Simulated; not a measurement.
# Li2, a composed functional: a self-consistent calculation at fixed positions

Program: an electronic-structure code (development build), plane waves with its own PAW datasets. The system is an isolated atom, molecule or cluster in a periodic box.

## Input

Lengths are in Å, energies in eV and positions fractional. Keys for the starting density, mixing and convergence are left out.

```yaml
crystal:
  lattice:
    - [10.168277, 0.0, 0.0]
    - [0.0, 13.94984, 0.0]
    - [0.0, 0.0, 12.458955]
  atoms:
    - { symbol: Li, position: [0.253992, 0.66915, 0.743921] }
    - { symbol: Li, position: [0.307289, 0.463382, 0.90556] }
kpoints:
  mp_grid: { grid: [1, 1, 1], shift: [0.0, 0.0, 0.0] }
magnetization:
  spin_polarized: false
scf:
  occupations: { method: fermi_dirac }
  lower_state_search: "off"
hamiltonian:
  pseudopotentials: { kind: paw }
  xc:
    exchange: { pbe: { weight: 1.0, kappa: 0.684, mu: 0.1469 } }
    correlation: pbe
basis:
  ecutwfc: 420
```

## Result

- Free energy: -403.3275 eV per cell, -201.6637 eV per atom (its zero depends on the PAW datasets)
- Energy extrapolated to zero smearing: -403.3189 eV per cell
- Valence electrons: 6
- k-points at the start of the run: 1
- Spin: not polarised

Electrons near each atom are the smooth valence density's integral over a sphere (radii in Å: Li 1.40). The spheres may overlap, only waves up to 11 Å⁻¹ are summed, and the values aren't ionic charges.

| Atom | Electrons |
|---|---|
| Li 1 | 2.20 |
| Li 2 | 2.20 |

Long-wave Fourier components of the smooth valence density, as its integral over the cell times exp(-iG·r), in electrons:

| h k l | d, Å | Re | Im |
|---|---|---|---|
| 0 1 0 | 13.950 | -4.28 | 1.90 |
| 0 0 1 | 12.459 | 2.26 | 4.44 |
| 1 0 0 | 10.168 | -1.02 | -5.24 |
| 0 1 1 | 9.292 | -4.09 | -3.34 |
| 0 1 -1 | 9.292 | -0.14 | 2.54 |
| 1 1 0 | 8.217 | 2.66 | 3.82 |
| 1 -1 0 | 8.217 | -0.83 | 3.65 |
| 1 0 1 | 7.878 | 3.25 | -2.53 |
| 1 0 -1 | 7.878 | -4.67 | -1.33 |
| 0 2 0 | 6.975 | 1.16 | -1.28 |
| 1 1 1 | 6.859 | -2.32 | 4.33 |
| 1 1 -1 | 6.859 | 2.91 | -0.41 |
| 1 -1 1 | 6.859 | -1.54 | 0.39 |
| 1 -1 -1 | 6.859 | 3.62 | 3.01 |

This state isn't known to be the ground state.
